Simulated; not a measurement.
# ScSnI2, a composed functional: a self-consistent calculation at fixed positions

Program: an electronic-structure code (development build), plane waves with its own PAW datasets. The cell is a known structure type with other elements put in, then strained and with its atoms displaced. It was generated, and needn't be a real material.

## Input

Lengths are in Å, energies in eV and positions fractional. Keys for the starting density, mixing and convergence are left out.

```yaml
crystal:
  lattice:
    - [-9.6e-05, 3.899731, 3.900666]
    - [3.900023, -0.000145, 3.900715]
    - [3.900016, 3.899773, -0.000138]
  atoms:
    - { symbol: Sc, position: [0.42503, 0.545857, 0.526132] }
    - { symbol: Sn, position: [0.996354, 0.010917, 0.009723] }
    - { symbol: I, position: [0.237044, 0.238229, 0.243489] }
    - { symbol: I, position: [0.807809, 0.702767, 0.698424] }
kpoints:
  mp_grid: { grid: [4, 4, 4], shift: [0.0, 0.0, 0.0] }
magnetization:
  spin_polarized: false
scf:
  occupations: { method: gaussian, width: 0.2383 }
  lower_state_search: "off"
hamiltonian:
  pseudopotentials: { kind: paw }
  xc:
    exchange: { pbe: { weight: 1.0, kappa: 0.909, mu: 0.2067 } }
    correlation: { pbe: { weight: 1.0, beta: 0.0554 } }
basis:
  ecutwfc: 420
```

## Result

- Free energy: -23171.5912 eV per cell, -5792.8978 eV per atom (its zero depends on the PAW datasets)
- Energy extrapolated to zero smearing: -23171.5250 eV per cell
- Valence electrons: 59
- k-points at the start of the run: 36
- Spin: not polarised

Electrons near each atom are the smooth valence density's integral over a sphere (radii in Å: Sc 1.40, Sn 1.40, I 1.40). The spheres may overlap, only waves up to 11 Å⁻¹ are summed, and the values aren't ionic charges.

| Atom | Electrons |
|---|---|
| Sc 1 | 9.35 |
| Sn 2 | 12.10 |
| I 3 | 15.09 |
| I 4 | 15.13 |

Long-wave Fourier components of the smooth valence density, as its integral over the cell times exp(-iG·r), in electrons:

| h k l | d, Å | Re | Im |
|---|---|---|---|
| 0 1 0 | 4.504 | -0.07 | 1.08 |
| 0 0 1 | 4.504 | -1.08 | 0.02 |
| 1 0 0 | 4.504 | 9.12 | -4.35 |
| 1 1 1 | 4.503 | 3.20 | -1.12 |
| 1 1 0 | 3.901 | -6.98 | -0.11 |
| 0 1 1 | 3.900 | -5.56 | -13.1 |
| 1 0 1 | 3.900 | -7.29 | 0.95 |
| 1 0 -1 | 2.758 | 28.7 | -1.42 |
| 0 1 -1 | 2.758 | 32.1 | -0.74 |
| 1 2 1 | 2.758 | 30.0 | 4.54 |
| 2 1 1 | 2.758 | 30.9 | 3.74 |
| 1 -1 0 | 2.758 | 28.4 | -0.92 |
| 1 1 2 | 2.758 | 30.1 | 5.23 |
| 1 1 -1 | 2.352 | 5.60 | -2.12 |

This state isn't known to be the ground state.
